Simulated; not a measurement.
# Y2As2, PBE with spin-orbit coupling: a self-consistent calculation at fixed positions

Program: an electronic-structure code (development build), plane waves with its own PAW datasets. The cell is strained, with displaced atoms. It was generated, and needn't be a real material.

## Input

Lengths are in Å, energies in eV and positions fractional. Keys for the starting density, mixing and convergence are left out.

```yaml
crystal:
  lattice:
    - [-3.029961, 5.988209, 2.930053]
    - [3.000791, -0.031664, 2.964212]
    - [2.97377, 2.968331, -0.004643]
  atoms:
    - { symbol: "Y", position: [0.234512, 0.739763, 0.495774] }
    - { symbol: "Y", position: [0.759665, 0.261792, 0.472569] }
    - { symbol: As, position: [0.005418, 0.002543, 0.992527] }
    - { symbol: As, position: [0.500303, 0.479665, 0.006686] }
kpoints:
  mp_grid: { grid: [3, 5, 5], shift: [0.0, 0.5, 0.0] }
magnetization:
  noncollinear: true
  spin_orbit: true
scf:
  occupations: { method: fermi_dirac }
hamiltonian:
  pseudopotentials: { kind: paw_fr }
  xc: pbe
basis:
  ecutwfc: 420
```

## Result

- Free energy: -17417.3777 eV per cell, -4354.3444 eV per atom (its zero depends on the PAW datasets)
- Energy extrapolated to zero smearing: -17417.3696 eV per cell
- Valence electrons: 52
- k-points at the start of the run: 38
- Spin: spinor wavefunctions, with every site's spin moment under 0.01 μB

Electrons near each atom are the smooth valence density's integral over a sphere (radii in Å: Y 1.40, As 1.40). The spheres may overlap, only waves up to 11 Å⁻¹ are summed, and the values aren't ionic charges.

| Atom | Electrons |
|---|---|
| Y 1 | 8.78 |
| Y 2 | 8.76 |
| As 3 | 14.25 |
| As 4 | 14.13 |

Long-wave Fourier components of the smooth valence density, as its integral over the cell times exp(-iG·r), in electrons:

| h k l | d, Å | Re | Im |
|---|---|---|---|
| 1 0 0 | 6.888 | 1.41 | -0.42 |
| 0 1 1 | 3.595 | 0.01 | -0.63 |
| 1 0 1 | 3.594 | -0.05 | 0.64 |
| 0 1 0 | 3.590 | -0.76 | -1.62 |
| 1 -1 0 | 3.470 | 9.95 | -1.93 |
| 2 0 0 | 3.444 | 10.2 | -1.24 |
| 0 0 1 | 3.429 | 10.1 | -1.14 |
| 1 1 1 | 3.422 | 10.1 | -0.47 |
| 1 -1 -1 | 2.994 | 30.4 | -2.33 |
| 2 0 1 | 2.989 | 30.4 | 0.71 |
| 1 1 0 | 2.958 | 30.0 | 0.89 |
| 2 -1 0 | 2.767 | -0.75 | 0.73 |
| 1 0 -1 | 2.724 | -1.42 | -1.02 |
| 2 1 1 | 2.716 | -1.38 | -1.30 |

This state isn't known to be the ground state.
